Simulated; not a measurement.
# Si2In4S8, a composed functional: a self-consistent calculation at fixed positions

Program: an electronic-structure code (development build), plane waves with its own PAW datasets. The cell is a known structure type with other elements put in, at an estimated volume, with no exact symmetry. It was generated, and needn't be a real material.

## Input

Lengths are in Å, energies in eV and positions fractional. Keys for the starting density, mixing and convergence are left out.

```yaml
crystal:
  lattice:
    - [0.01605365, 5.33255017, 5.17857029]
    - [5.30890987, 0.02881352, 5.16581041]
    - [5.33498657, 5.34586799, 0.00273683]
  atoms:
    - { symbol: Si, position: [0.994609, 0.995637, 0.999834] }
    - { symbol: Si, position: [0.245398, 0.242551, 0.265949] }
    - { symbol: In, position: [0.621609, 0.61995, 0.634491] }
    - { symbol: In, position: [0.116805, 0.636252, 0.618531] }
    - { symbol: In, position: [0.627436, 0.632811, 0.12499] }
    - { symbol: In, position: [0.625534, 0.124728, 0.618726] }
    - { symbol: S, position: [0.396597, 0.392625, 0.37967] }
    - { symbol: S, position: [0.411827, 0.877261, 0.846998] }
    - { symbol: S, position: [0.369052, 0.396274, 0.835277] }
    - { symbol: S, position: [0.868623, 0.412503, 0.871069] }
    - { symbol: S, position: [0.844912, 0.389926, 0.382486] }
    - { symbol: S, position: [0.848961, 0.871439, 0.859926] }
    - { symbol: S, position: [0.390538, 0.828075, 0.390098] }
    - { symbol: S, position: [0.851937, 0.865177, 0.417615] }
kpoints:
  mp_grid: { grid: [3, 3, 3], shift: [0.0, 0.5, 0.5] }
magnetization:
  spin_polarized: false
scf:
  occupations: { method: cold, width: 0.0114 }
  lower_state_search: "off"
hamiltonian:
  pseudopotentials: { kind: paw }
  xc: { exchange: { b88: 0.53, pbe: 0.47 }, correlation: lda }
basis:
  ecutwfc: 420
```

## Result

- Free energy: -31324.1993 eV per cell, -2237.4428 eV per atom (its zero depends on the PAW datasets)
- Energy extrapolated to zero smearing: -31324.1994 eV per cell
- Valence electrons: 108
- k-points at the start of the run: 14
- Spin: not polarised

Electrons near each atom are the smooth valence density's integral over a sphere (radii in Å: Si 1.40, In 1.40, S 1.32). The spheres may overlap, only waves up to 11 Å⁻¹ are summed, and the values aren't ionic charges.

| Atom | Electrons |
|---|---|
| Si 1 | 2.93 |
| Si 2 | 2.95 |
| In 3 | 11.62 |
| In 4 | 11.70 |
| In 5 | 11.70 |
| In 6 | 11.72 |
| S 7 | 5.53 |
| S 8 | 5.54 |
| S 9 | 5.48 |
| S 10 | 5.51 |
| S 11 | 5.52 |
| S 12 | 5.58 |
| S 13 | 5.57 |
| S 14 | 5.56 |

Long-wave Fourier components of the smooth valence density, as its integral over the cell times exp(-iG·r), in electrons:

| h k l | d, Å | Re | Im |
|---|---|---|---|
| 1 1 1 | 6.101 | -16.7 | -16.7 |
| 0 0 1 | 6.097 | -16.6 | 16.0 |
| 1 0 0 | 6.078 | -15.7 | 16.6 |
| 0 1 0 | 6.058 | -15.2 | 16.8 |
| 1 0 1 | 5.325 | 0.50 | 0.18 |
| 0 1 1 | 5.314 | -0.99 | 0.32 |
| 1 1 0 | 5.171 | -0.82 | 0.03 |
| 1 1 2 | 3.776 | 4.17 | 1.70 |
| 1 -1 0 | 3.746 | 3.88 | 0.64 |
| 2 1 1 | 3.715 | 4.06 | -0.37 |
| 1 0 -1 | 3.709 | 3.97 | 0.43 |
| 0 1 -1 | 3.704 | 3.94 | -0.79 |
| 1 2 1 | 3.702 | 4.18 | -1.89 |
| 2 1 2 | 3.211 | 11.8 | -13.0 |

This state isn't known to be the ground state.
